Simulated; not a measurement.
# PAuYGa2Ba2Ge2H2, a composed functional: a self-consistent calculation at fixed positions

Program: an electronic-structure code (development build), plane waves with its own PAW datasets. The cell is a stack of two films. It was generated, and needn't be a real material.

## Input

Lengths are in Å, energies in eV and positions fractional. Keys for the starting density, mixing and convergence are left out.

```yaml
crystal:
  lattice:
    - [4.479991, 0.061062, -0.005506]
    - [2.187112, -3.754287, -0.179767]
    - [-0.017623, 0.654247, 13.779831]
  atoms:
    - { symbol: P, position: [0.77652, 0.66941, 0.067881] }
    - { symbol: Au, position: [0.080891, 0.044138, 0.133129] }
    - { symbol: "Y", position: [0.443246, 0.341891, 0.205987] }
    - { symbol: Ga, position: [0.919558, 0.028291, 0.380332] }
    - { symbol: Ga, position: [0.925665, 0.046152, 0.756244] }
    - { symbol: Ba, position: [0.247891, 0.339475, 0.553564] }
    - { symbol: Ba, position: [0.270494, 0.334472, 0.904448] }
    - { symbol: Ge, position: [0.628536, 0.728945, 0.340922] }
    - { symbol: Ge, position: [0.664565, 0.658192, 0.704231] }
    - { symbol: H, position: [0.899438, 0.01455, 0.489866] }
    - { symbol: H, position: [0.984862, 0.994499, 0.874404] }
kpoints:
  mp_grid: { grid: [5, 5, 2], shift: [0.5, 0.0, 0.5] }
magnetization:
  spin_polarized: false
scf:
  occupations: { method: cold, width: 0.158 }
  lower_state_search: "off"
hamiltonian:
  pseudopotentials: { kind: paw }
  xc: { exchange: r2scan, correlation: pbe }
basis:
  ecutwfc: 500
```

## Result

- Free energy: -45929.2182 eV per cell, -4175.3835 eV per atom (its zero depends on the PAW datasets)
- Energy extrapolated to zero smearing: -45929.2215 eV per cell
- Valence electrons: 111
- k-points at the start of the run: 25
- Spin: not polarised

Electrons near each atom are the smooth valence density's integral over a sphere (radii in Å: P 1.39, Au 1.40, Y 1.40, Ga 1.40, Ba 1.40, Ge 1.40, H 0.66). The spheres may overlap, only waves up to 11 Å⁻¹ are summed, and the values aren't ionic charges.

| Atom | Electrons |
|---|---|
| P 1 | 4.48 |
| Au 2 | 18.03 |
| Y 3 | 8.98 |
| Ga 4 | 12.30 |
| Ga 5 | 12.19 |
| Ba 6 | 7.40 |
| Ba 7 | 7.44 |
| Ge 8 | 13.08 |
| Ge 9 | 13.03 |
| H 10 | 0.74 |
| H 11 | 0.71 |

Long-wave Fourier components of the smooth valence density, as its integral over the cell times exp(-iG·r), in electrons:

| h k l | d, Å | Re | Im |
|---|---|---|---|
| 0 0 1 | 13.734 | -1.84 | -11.2 |
| 0 0 2 | 6.867 | -24.3 | -4.11 |
| 0 0 3 | 4.578 | 3.12 | -24.2 |
| 1 0 0 | 3.899 | 12.2 | 11.4 |
| 1 1 0 | 3.805 | 10.2 | -11.9 |
| 1 0 1 | 3.796 | 0.45 | -12.0 |
| 0 1 0 | 3.771 | 17.3 | 0.16 |
| 0 1 -1 | 3.727 | 3.99 | 0.60 |
| 1 1 -1 | 3.716 | 5.06 | 5.29 |
| 1 0 -1 | 3.707 | 11.2 | -13.7 |
| 1 1 1 | 3.619 | 2.22 | -6.57 |
| 0 1 1 | 3.552 | 0.91 | -17.5 |
| 1 0 2 | 3.458 | -7.70 | -18.0 |
| 0 1 -2 | 3.445 | 1.86 | -9.81 |

This state isn't known to be the ground state.
